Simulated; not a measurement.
# Rh3Ho3In3, r2SCAN: a self-consistent calculation at fixed positions

Program: an electronic-structure code (development build), plane waves with its own PAW datasets. The cell is strained, with displaced atoms. It was generated, and needn't be a real material.

## Input

Lengths are in Å, energies in eV and positions fractional. Keys for the starting density, mixing and convergence are left out.

```yaml
crystal:
  lattice:
    - [7.455345, 0.063638, -0.212291]
    - [-3.672561, 6.511985, 0.091178]
    - [-0.109587, -0.008922, 3.759296]
  atoms:
    - { symbol: Rh, position: [0.355741, 0.676119, 0.046561] }
    - { symbol: Rh, position: [0.66006, 0.327644, 0.985439] }
    - { symbol: Ho, position: [0.440478, 0.979693, 0.439188] }
    - { symbol: Ho, position: [0.578549, 0.567953, 0.577081] }
    - { symbol: Ho, position: [0.99926, 0.393197, 0.494715] }
    - { symbol: In, position: [0.757875, 0.003232, 0.950296] }
    - { symbol: In, position: [0.253275, 0.231399, 0.954754] }
    - { symbol: In, position: [0.985382, 0.708312, 0.953351] }
    - { symbol: Rh, position: [0.005955, 0.960996, 0.471259] }
kpoints:
  mp_grid: { grid: [3, 3, 5], shift: [0.0, 0.5, 0.5] }
magnetization:
  spin_polarized: false
scf:
  occupations: { method: fermi_dirac }
  lower_state_search: standard
hamiltonian:
  pseudopotentials: { kind: paw }
  xc: r2scan
basis:
  ecutwfc: 500
```

## Result

- Free energy: -70070.6504 eV per cell, -7785.6278 eV per atom (its zero depends on the PAW datasets)
- Energy extrapolated to zero smearing: -70070.0830 eV per cell
- Valence electrons: 153
- k-points at the start of the run: 23
- Spin: not polarised

Electrons near each atom are the smooth valence density's integral over a sphere (radii in Å: Rh 1.40, Ho 1.40, In 1.40). The spheres may overlap, only waves up to 11 Å⁻¹ are summed, and the values aren't ionic charges.

| Atom | Electrons |
|---|---|
| Rh 1 | 16.41 |
| Rh 2 | 16.43 |
| Ho 3 | 19.08 |
| Ho 4 | 19.07 |
| Ho 5 | 18.95 |
| In 6 | 11.69 |
| In 7 | 11.65 |
| In 8 | 11.74 |
| Rh 9 | 16.42 |

Long-wave Fourier components of the smooth valence density, as its integral over the cell times exp(-iG·r), in electrons:

| h k l | d, Å | Re | Im |
|---|---|---|---|
| 0 1 0 | 6.543 | -2.57 | 1.86 |
| 1 0 0 | 6.518 | -5.93 | 3.48 |
| 1 -1 0 | 6.425 | -3.96 | 0.61 |
| 1 1 0 | 3.792 | 9.68 | -11.9 |
| 0 0 1 | 3.755 | -5.45 | 4.08 |
| 1 -2 0 | 3.736 | 4.09 | -7.84 |
| 2 -1 0 | 3.723 | 13.1 | 3.39 |
| 1 0 -1 | 3.330 | 1.98 | 0.39 |
| 1 -1 -1 | 3.311 | -6.25 | -15.7 |
| 0 2 0 | 3.272 | 16.5 | 6.24 |
| 0 1 -1 | 3.262 | -7.33 | 8.36 |
| 2 0 0 | 3.259 | 28.3 | 0.45 |
| 0 1 1 | 3.251 | -3.10 | -11.3 |
| 2 -2 0 | 3.212 | 18.6 | -13.1 |

This state isn't known to be the ground state.
